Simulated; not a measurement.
# Ni2La3N3B2, a composed functional: a self-consistent calculation at fixed positions

Program: an electronic-structure code (development build), plane waves with its own PAW datasets. The cell is strained, with displaced atoms. It was generated, and needn't be a real material.

## Input

Lengths are in Å, energies in eV and positions fractional. Keys for the starting density, mixing and convergence are left out.

```yaml
crystal:
  lattice:
    - [0.033616, 3.676787, 0.028222]
    - [3.689391, 0.033616, 0.018413]
    - [1.810486, 1.777004, -10.242155]
  atoms:
    - { symbol: Ni, position: [0.240533, 0.710463, 0.501962] }
    - { symbol: Ni, position: [0.753269, 0.252132, 0.502652] }
    - { symbol: La, position: [0.593637, 0.648068, 0.732004] }
    - { symbol: La, position: [0.388183, 0.390343, 0.25889] }
    - { symbol: "N", position: [0.153298, 0.084222, 0.735255] }
    - { symbol: "N", position: [0.842223, 0.885439, 0.268878] }
    - { symbol: "N", position: [0.493311, 0.48422, 0.993151] }
    - { symbol: La, position: [0.996432, 0.002732, 0.001524] }
    - { symbol: B, position: [0.231114, 0.211418, 0.549157] }
    - { symbol: B, position: [0.798443, 0.772548, 0.435439] }
kpoints:
  mp_grid: { grid: [5, 5, 2], shift: [0.0, 0.5, 0.5] }
magnetization:
  spin_polarized: false
scf:
  occupations: { method: gaussian, width: 0.0775 }
  lower_state_search: "off"
hamiltonian:
  pseudopotentials: { kind: paw }
  xc: { exchange: slater, correlation: none }
basis:
  ecutwfc: 420
```

## Result

- Free energy: -30563.2476 eV per cell, -3056.3248 eV per atom (its zero depends on the PAW datasets)
- Energy extrapolated to zero smearing: -30563.2432 eV per cell
- Valence electrons: 90
- k-points at the start of the run: 25
- Spin: not polarised

Electrons near each atom are the smooth valence density's integral over a sphere (radii in Å: Ni 1.38, La 1.40, N 1.02, B 1.15). The spheres may overlap, only waves up to 11 Å⁻¹ are summed, and the values aren't ionic charges.

| Atom | Electrons |
|---|---|
| Ni 1 | 18.71 |
| Ni 2 | 18.68 |
| La 3 | 8.38 |
| La 4 | 8.32 |
| N 5 | 4.73 |
| N 6 | 4.78 |
| N 7 | 4.67 |
| La 8 | 8.29 |
| B 9 | 3.39 |
| B 10 | 3.31 |

Long-wave Fourier components of the smooth valence density, as its integral over the cell times exp(-iG·r), in electrons:

| h k l | d, Å | Re | Im |
|---|---|---|---|
| 0 0 1 | 10.264 | -28.2 | 0.35 |
| 0 0 2 | 5.132 | 24.3 | -0.98 |
| 0 1 0 | 3.637 | -2.84 | 0.57 |
| 1 0 0 | 3.628 | -0.90 | -0.53 |
| 0 1 1 | 3.624 | 2.67 | 0.73 |
| 1 0 1 | 3.609 | 0.94 | -0.78 |
| 0 0 3 | 3.421 | -16.8 | 1.48 |
| 0 1 -1 | 3.260 | 5.26 | -1.34 |
| 1 0 -1 | 3.259 | -2.08 | 0.38 |
| 0 1 2 | 3.234 | -3.71 | -2.37 |
| 1 0 2 | 3.218 | 3.50 | 0.48 |
| 1 0 -2 | 2.760 | 5.25 | -0.13 |
| 0 1 -2 | 2.757 | -1.81 | -1.82 |
| 0 1 3 | 2.731 | 7.10 | -0.47 |

This state isn't known to be the ground state.
